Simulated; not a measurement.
# Ag2, PBE: a self-consistent calculation at fixed positions

Program: an electronic-structure code (development build), plane waves with its own PAW datasets. The system is an isolated atom, molecule or cluster in a periodic box.

## Input

Lengths are in Å, energies in eV and positions fractional. Keys for the starting density, mixing and convergence are left out.

```yaml
crystal:
  lattice:
    - [7.910423, 0.0, 0.0]
    - [0.0, 9.646744, 0.0]
    - [0.0, 0.0, 7.016763]
  atoms:
    - { symbol: Ag, position: [0.970352, 0.998961, 0.883951] }
    - { symbol: Ag, position: [0.962741, 0.659908, 0.860497] }
kpoints:
  mp_grid: { grid: [1, 1, 1], shift: [0.0, 0.0, 0.0] }
magnetization:
  spin_polarized: false
scf:
  occupations: { method: fermi_dirac }
  lower_state_search: "off"
hamiltonian:
  pseudopotentials: { kind: paw }
  xc: pbe
basis:
  ecutwfc: 420
```

## Result

- Free energy: -15177.3075 eV per cell, -7588.6537 eV per atom (its zero depends on the PAW datasets)
- Energy extrapolated to zero smearing: -15177.3063 eV per cell
- Valence electrons: 38
- k-points at the start of the run: 1
- Spin: not polarised

Electrons near each atom are the smooth valence density's integral over a sphere (radii in Å: Ag 1.40). The spheres may overlap, only waves up to 11 Å⁻¹ are summed, and the values aren't ionic charges.

| Atom | Electrons |
|---|---|
| Ag 1 | 17.78 |
| Ag 2 | 17.78 |

Long-wave Fourier components of the smooth valence density, as its integral over the cell times exp(-iG·r), in electrons:

| h k l | d, Å | Re | Im |
|---|---|---|---|
| 0 1 0 | 9.647 | 8.50 | 15.6 |
| 1 0 0 | 7.910 | 34.7 | 7.40 |
| 0 0 1 | 7.017 | 24.2 | 25.0 |
| 1 1 0 | 6.117 | 4.53 | 15.2 |
| 1 -1 0 | 6.117 | 11.3 | -13.1 |
| 0 1 1 | 5.674 | -4.23 | 13.5 |
| 0 1 -1 | 5.674 | 17.7 | 4.89 |
| 1 0 1 | 5.249 | 17.3 | 27.7 |
| 1 0 -1 | 5.249 | 27.1 | -18.3 |
| 0 2 0 | 4.823 | 9.07 | -14.1 |
| 1 1 1 | 4.611 | -6.19 | 11.0 |
| 1 1 -1 | 4.611 | 14.8 | 7.69 |
| 1 -1 1 | 4.611 | 17.9 | -1.05 |
| 1 -1 -1 | 4.611 | -1.30 | -13.9 |

This state isn't known to be the ground state.
